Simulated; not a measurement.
# SnMnF5, PBE: a self-consistent calculation at fixed positions

Program: an electronic-structure code (development build), plane waves with its own PAW datasets. The cell is a crystal's, with a point defect. It was generated, and needn't be a real material.

## Input

Lengths are in Å, energies in eV and positions fractional. Keys for the starting density, mixing and convergence are left out.

```yaml
crystal:
  lattice:
    - [2.71118, 4.621406, 0.034349]
    - [-2.804177, 4.675098, -0.016906]
    - [0.075641, -3.090063, 4.548672]
  atoms:
    - { symbol: Sn, position: [0.00513, 0.002349, 0.000591] }
    - { symbol: Mn, position: [0.515709, 0.470545, 0.483051] }
    - { symbol: F, position: [0.403511, 0.833532, 0.251882] }
    - { symbol: F, position: [0.007246, 0.423245, 0.255701] }
    - { symbol: F, position: [0.59409, 0.165268, 0.747476] }
    - { symbol: F, position: [0.960094, 0.607056, 0.745435] }
    - { symbol: F, position: [0.1776, 0.019664, 0.746648] }
kpoints:
  mp_grid: { grid: [4, 4, 4], shift: [0.0, 0.0, 0.5] }
magnetization:
  spin_polarized: false
scf:
  occupations: { method: fermi_dirac }
  lower_state_search: "off"
hamiltonian:
  pseudopotentials: { kind: paw }
  xc: pbe
basis:
  ecutwfc: 420
```

## Result

- Free energy: -13960.0606 eV per cell, -1994.2944 eV per atom (its zero depends on the PAW datasets)
- Energy extrapolated to zero smearing: -13959.8104 eV per cell
- Valence electrons: 64
- k-points at the start of the run: 32
- Spin: not polarised

Electrons near each atom are the smooth valence density's integral over a sphere (radii in Å: Sn 1.40, Mn 1.40, F 0.96). The spheres may overlap, only waves up to 11 Å⁻¹ are summed, and the values aren't ionic charges.

| Atom | Electrons |
|---|---|
| Sn 1 | 12.59 |
| Mn 2 | 13.51 |
| F 3 | 6.68 |
| F 4 | 6.66 |
| F 5 | 6.67 |
| F 6 | 6.69 |
| F 7 | 6.66 |

Long-wave Fourier components of the smooth valence density, as its integral over the cell times exp(-iG·r), in electrons:

| h k l | d, Å | Re | Im |
|---|---|---|---|
| 0 0 1 | 4.554 | -2.56 | 5.05 |
| 0 1 0 | 4.495 | 0.39 | -2.22 |
| 1 0 0 | 4.471 | 2.90 | -3.61 |
| 1 1 -1 | 4.394 | 10.2 | -1.93 |
| 0 1 -1 | 3.946 | 16.7 | -5.97 |
| 1 1 0 | 3.850 | 12.8 | -5.29 |
| 1 0 -1 | 3.840 | 23.6 | -5.00 |
| 1 0 1 | 2.788 | 14.5 | 1.97 |
| 0 1 1 | 2.761 | 20.9 | 8.47 |
| 1 -1 0 | 2.757 | 2.72 | -8.83 |
| 1 1 -2 | 2.747 | 23.9 | 3.64 |
| 1 2 -1 | 2.724 | 7.59 | 1.01 |
| 2 1 -1 | 2.679 | 8.57 | 2.23 |
| 0 1 -2 | 2.388 | -4.15 | 0.33 |

This state isn't known to be the ground state.
